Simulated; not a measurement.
# Sm3NIn, RPBE: a self-consistent calculation at fixed positions

Program: an electronic-structure code (development build), plane waves with its own PAW datasets. The cell is strained, with displaced atoms. It was generated, and needn't be a real material.

## Input

Lengths are in Å, energies in eV and positions fractional. Keys for the starting density, mixing and convergence are left out.

```yaml
crystal:
  lattice:
    - [4.834453, -0.040108, -0.016035]
    - [-0.040108, 4.836023, -0.023487]
    - [-0.016035, -0.023487, 4.849004]
  atoms:
    - { symbol: Sm, position: [0.506573, 0.506418, 0.012569] }
    - { symbol: Sm, position: [0.001691, 0.487661, 0.482818] }
    - { symbol: Sm, position: [0.507124, 0.980393, 0.501154] }
    - { symbol: "N", position: [0.525345, 0.523731, 0.532088] }
    - { symbol: In, position: [0.986936, 0.006301, 0.975661] }
kpoints:
  mp_grid: { grid: [4, 4, 4], shift: [0.5, 0.5, 0.0] }
magnetization:
  spin_polarized: false
scf:
  occupations: { method: fermi_dirac, width: 0.0195 }
  lower_state_search: "off"
hamiltonian:
  pseudopotentials: { kind: paw }
  xc: rpbe
basis:
  ecutwfc: 420
```

## Result

- Free energy: -30746.3515 eV per cell, -6149.2703 eV per atom (its zero depends on the PAW datasets)
- Energy extrapolated to zero smearing: -30746.3102 eV per cell
- Valence electrons: 66
- k-points at the start of the run: 32
- Spin: not polarised

Electrons near each atom are the smooth valence density's integral over a sphere (radii in Å: Sm 1.40, N 1.02, In 1.40). The spheres may overlap, only waves up to 11 Å⁻¹ are summed, and the values aren't ionic charges.

| Atom | Electrons |
|---|---|
| Sm 1 | 13.83 |
| Sm 2 | 13.83 |
| Sm 3 | 13.87 |
| N 4 | 4.89 |
| In 5 | 11.55 |

Long-wave Fourier components of the smooth valence density, as the integral over the cell of the density times exp(-iG·r), in electrons:

| h k l | d, Å | Re | Im |
|---|---|---|---|
| 0 0 1 | 4.849 | -6.23 | 0.29 |
| 0 1 0 | 4.835 | -6.24 | 1.33 |
| 1 0 0 | 4.834 | -6.17 | 2.50 |
| 1 -1 0 | 3.447 | 2.63 | 3.50 |
| 0 1 -1 | 3.441 | 2.43 | -3.40 |
| 1 0 -1 | 3.435 | 2.57 | -0.03 |
| 1 0 1 | 3.412 | 2.19 | 0.34 |
| 0 1 1 | 3.407 | 2.24 | 1.43 |
| 1 1 0 | 3.390 | 2.39 | -3.02 |
| 1 -1 1 | 2.812 | 27.8 | 0.69 |
| 1 -1 -1 | 2.807 | 27.8 | -3.10 |
| 1 1 -1 | 2.794 | 27.8 | -0.06 |
| 1 1 1 | 2.764 | 27.6 | 3.62 |
| 0 0 2 | 2.424 | 28.5 | 1.00 |

A later search on this cell and these settings reached a state 4.3 meV per atom lower, so the state above isn't the ground state. Spin polarisation was switched off, and a magnetic state may lie much lower.
